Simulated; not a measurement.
# BaMo6Se8, PBE: a self-consistent calculation at fixed positions

Program: an electronic-structure code (development build), plane waves with its own PAW datasets. The cell is a known structure type with other elements put in, then strained and with its atoms displaced. It was generated, and needn't be a real material.

## Input

Lengths are in Å, energies in eV and positions fractional. Keys for the starting density, mixing and convergence are left out.

```yaml
crystal:
  lattice:
    - [6.905078, 0.051673, -0.097616]
    - [0.224946, 6.686212, -0.062792]
    - [0.076998, 0.104623, 7.076493]
  atoms:
    - { symbol: Ba, position: [0.01099, 0.999109, 0.001077] }
    - { symbol: Mo, position: [0.237039, 0.572834, 0.433968] }
    - { symbol: Mo, position: [0.406246, 0.23227, 0.561149] }
    - { symbol: Mo, position: [0.562943, 0.416325, 0.239858] }
    - { symbol: Mo, position: [0.75461, 0.43131, 0.579307] }
    - { symbol: Mo, position: [0.57796, 0.780078, 0.434186] }
    - { symbol: Mo, position: [0.435114, 0.594958, 0.76741] }
    - { symbol: Se, position: [0.119555, 0.391562, 0.726758] }
    - { symbol: Se, position: [0.737138, 0.122826, 0.395632] }
    - { symbol: Se, position: [0.379244, 0.73534, 0.125622] }
    - { symbol: Se, position: [0.876005, 0.609445, 0.252829] }
    - { symbol: Se, position: [0.2657, 0.883439, 0.611692] }
    - { symbol: Se, position: [0.603398, 0.268374, 0.866326] }
    - { symbol: Se, position: [0.233498, 0.261547, 0.245133] }
    - { symbol: Se, position: [0.736262, 0.753687, 0.741705] }
kpoints:
  mp_grid: { grid: [3, 3, 3], shift: [0.5, 0.5, 0.5] }
magnetization:
  spin_polarized: false
scf:
  occupations: { method: fermi_dirac }
  lower_state_search: "off"
hamiltonian:
  pseudopotentials: { kind: paw }
  xc: pbe
basis:
  ecutwfc: 420
```

## Result

- Free energy: -79448.3620 eV per cell, -5296.5575 eV per atom (its zero depends on the PAW datasets)
- Energy extrapolated to zero smearing: -79448.2372 eV per cell
- Valence electrons: 222
- k-points at the start of the run: 14
- Spin: not polarised

Electrons near each atom are the smooth valence density's integral over a sphere (radii in Å: Ba 1.40, Mo 1.40, Se 1.40). The spheres may overlap, only waves up to 11 Å⁻¹ are summed, and the values aren't ionic charges.

| Atom | Electrons |
|---|---|
| Ba 1 | 7.37 |
| Mo 2 | 12.91 |
| Mo 3 | 12.89 |
| Mo 4 | 12.81 |
| Mo 5 | 12.88 |
| Mo 6 | 12.87 |
| Mo 7 | 12.93 |
| Se 8 | 15.23 |
| Se 9 | 15.31 |
| Se 10 | 15.22 |
| Se 11 | 15.12 |
| Se 12 | 15.38 |
| Se 13 | 15.23 |
| Se 14 | 15.31 |
| Se 15 | 15.42 |

Long-wave Fourier components of the smooth valence density, as the integral over the cell of the density times exp(-iG·r), in electrons:

| h k l | d, Å | Re | Im |
|---|---|---|---|
| 0 0 1 | 7.077 | -40.6 | 1.36 |
| 1 0 0 | 6.900 | -38.3 | -2.57 |
| 0 1 0 | 6.684 | -36.6 | 0.65 |
| 1 0 -1 | 4.949 | 8.07 | 2.59 |
| 1 0 1 | 4.932 | 6.15 | -4.19 |
| 1 1 0 | 4.903 | 4.36 | -2.30 |
| 0 1 1 | 4.874 | 2.67 | 2.15 |
| 0 1 -1 | 4.845 | 4.91 | 0.38 |
| 1 -1 0 | 4.705 | 4.52 | 2.94 |
| 1 1 1 | 4.034 | 17.6 | -0.47 |
| 1 1 -1 | 4.027 | 10.8 | -0.82 |
| 1 -1 -1 | 3.930 | 11.9 | -2.40 |
| 1 -1 1 | 3.907 | 12.2 | -2.44 |
| 0 0 2 | 3.539 | -33.4 | -5.13 |

This state isn't known to be the ground state.
